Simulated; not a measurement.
# Na4O8Rh4, a composed functional: a self-consistent calculation at fixed positions

Program: an electronic-structure code (development build), plane waves with its own PAW datasets. The cell is strained, with displaced atoms. It was generated, and needn't be a real material.

## Input

Lengths are in Å, energies in eV and positions fractional. Keys for the starting density, mixing and convergence are left out.

```yaml
crystal:
  lattice:
    - [6.306303, 0.013413, -0.068979]
    - [-3.141535, 5.355466, 0.062843]
    - [3.091641, -1.753324, 5.194736]
  atoms:
    - { symbol: Na, position: [0.983525, 0.990476, 0.01988] }
    - { symbol: Na, position: [0.00387, 0.475259, 0.983547] }
    - { symbol: Na, position: [0.496115, 0.974025, 0.001182] }
    - { symbol: Na, position: [0.508381, 0.500232, 0.00275] }
    - { symbol: O, position: [0.253062, 0.219112, 0.67412] }
    - { symbol: O, position: [0.276472, 0.754243, 0.738748] }
    - { symbol: O, position: [0.771821, 0.247166, 0.690347] }
    - { symbol: O, position: [0.766379, 0.714077, 0.677527] }
    - { symbol: O, position: [0.25786, 0.260744, 0.277584] }
    - { symbol: O, position: [0.254494, 0.728689, 0.30959] }
    - { symbol: O, position: [0.73881, 0.274745, 0.263961] }
    - { symbol: O, position: [0.718485, 0.775031, 0.309547] }
    - { symbol: Rh, position: [0.006838, 0.027044, 0.508588] }
    - { symbol: Rh, position: [0.006835, 0.513673, 0.505902] }
    - { symbol: Rh, position: [0.487805, 0.9949, 0.498184] }
    - { symbol: Rh, position: [0.462108, 0.485053, 0.528867] }
kpoints:
  mp_grid: { grid: [4, 4, 4], shift: [0.5, 0.0, 0.0] }
magnetization:
  spin_polarized: false
scf:
  occupations: { method: fermi_dirac }
  lower_state_search: "off"
hamiltonian:
  pseudopotentials: { kind: paw }
  xc: { exchange: r2scan, correlation: pbesol }
basis:
  ecutwfc: 500
```

## Result

- Free energy: -36212.3650 eV per cell, -2263.2728 eV per atom (its zero depends on the PAW datasets)
- Energy extrapolated to zero smearing: -36212.3611 eV per cell
- Valence electrons: 152
- k-points at the start of the run: 32
- Spin: not polarised

Electrons near each atom are the smooth valence density's integral over a sphere (radii in Å: Na 1.40, O 0.95, Rh 1.40). The spheres may overlap, only waves up to 11 Å⁻¹ are summed, and the values aren't ionic charges.

| Atom | Electrons |
|---|---|
| Na 1 | 8.46 |
| Na 2 | 8.54 |
| Na 3 | 8.54 |
| Na 4 | 8.53 |
| O 5 | 5.92 |
| O 6 | 5.69 |
| O 7 | 5.73 |
| O 8 | 5.71 |
| O 9 | 5.72 |
| O 10 | 5.85 |
| O 11 | 5.63 |
| O 12 | 5.69 |
| Rh 13 | 16.60 |
| Rh 14 | 16.68 |
| Rh 15 | 16.55 |
| Rh 16 | 16.71 |

Long-wave Fourier components of the smooth valence density, as the integral over the cell of the density times exp(-iG·r), in electrons:

| h k l | d, Å | Re | Im |
|---|---|---|---|
| 0 0 1 | 5.237 | -38.1 | 2.52 |
| 1 0 0 | 5.167 | -1.23 | -4.80 |
| 0 1 0 | 5.091 | -1.13 | -1.56 |
| 1 -1 1 | 5.090 | -0.13 | 0.00 |
| 1 -1 0 | 4.515 | -0.47 | 5.17 |
| 1 0 1 | 4.447 | 0.40 | 6.13 |
| 0 1 -1 | 4.407 | 0.48 | 4.49 |
| 1 0 -1 | 3.207 | -1.39 | 3.34 |
| 0 1 1 | 3.185 | -0.49 | -1.08 |
| 2 -1 1 | 3.153 | -0.76 | 1.64 |
| 1 -1 2 | 3.146 | -0.39 | -6.97 |
| 1 1 0 | 3.116 | -0.61 | -2.31 |
| 1 -2 1 | 3.104 | -0.48 | -9.69 |
| 1 -1 -1 | 2.748 | -3.24 | 0.39 |

This state isn't known to be the ground state.
